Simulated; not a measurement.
# Rh4Dy2, PBE: a self-consistent calculation at fixed positions

Program: an electronic-structure code (development build), plane waves with its own PAW datasets. The cell is a known structure type with other elements put in, then strained and with its atoms displaced. It was generated, and needn't be a real material.

## Input

Lengths are in Å, energies in eV and positions fractional. Keys for the starting density, mixing and convergence are left out.

```yaml
crystal:
  lattice:
    - [0.003027, 3.934273, 3.933566]
    - [3.935362, 0.001945, 3.934648]
    - [3.9373, 3.937293, 8.0e-06]
  atoms:
    - { symbol: Rh, position: [0.666318, 0.605459, 0.590638] }
    - { symbol: Rh, position: [0.073093, 0.6219, 0.67533] }
    - { symbol: Rh, position: [0.660665, 0.673327, 0.040367] }
    - { symbol: Rh, position: [0.6108, 0.087848, 0.640452] }
    - { symbol: Dy, position: [0.014063, 0.002656, 0.998342] }
    - { symbol: Dy, position: [0.228564, 0.249435, 0.323305] }
kpoints:
  mp_grid: { grid: [4, 4, 4], shift: [0.0, 0.0, 0.0] }
magnetization:
  spin_polarized: false
scf:
  occupations: { method: fermi_dirac }
  lower_state_search: "off"
hamiltonian:
  pseudopotentials: { kind: paw }
  xc: pbe
basis:
  ecutwfc: 420
```

## Result

- Free energy: -46816.0919 eV per cell, -7802.6820 eV per atom (its zero depends on the PAW datasets)
- Energy extrapolated to zero smearing: -46815.2611 eV per cell
- Valence electrons: 108
- k-points at the start of the run: 36
- Spin: not polarised

Electrons near each atom are the smooth valence density's integral over a sphere (radii in Å: Rh 1.40, Dy 1.40). The spheres may overlap, only waves up to 11 Å⁻¹ are summed, and the values aren't ionic charges.

| Atom | Electrons |
|---|---|
| Rh 1 | 16.18 |
| Rh 2 | 16.49 |
| Rh 3 | 16.58 |
| Rh 4 | 16.35 |
| Dy 5 | 17.88 |
| Dy 6 | 17.89 |

Long-wave Fourier components of the smooth valence density, as its integral over the cell times exp(-iG·r), in electrons:

| h k l | d, Å | Re | Im |
|---|---|---|---|
| 1 1 1 | 4.545 | 3.41 | -7.39 |
| 0 0 1 | 4.545 | -4.51 | 12.8 |
| 0 1 0 | 4.542 | 0.51 | 6.80 |
| 1 0 0 | 4.540 | 5.49 | 9.14 |
| 0 1 1 | 3.935 | -2.56 | 7.30 |
| 1 0 1 | 3.935 | -3.93 | 2.97 |
| 1 1 0 | 3.934 | -16.6 | -3.19 |
| 1 1 2 | 2.784 | 21.7 | -19.1 |
| 1 2 1 | 2.783 | 23.9 | -14.0 |
| 0 1 -1 | 2.783 | 25.8 | 11.6 |
| 2 1 1 | 2.782 | 23.5 | -5.19 |
| 1 0 -1 | 2.782 | 25.1 | 3.70 |
| 1 -1 0 | 2.781 | 23.5 | -3.83 |
| 1 2 2 | 2.374 | 21.7 | -12.0 |

This state isn't known to be the ground state.
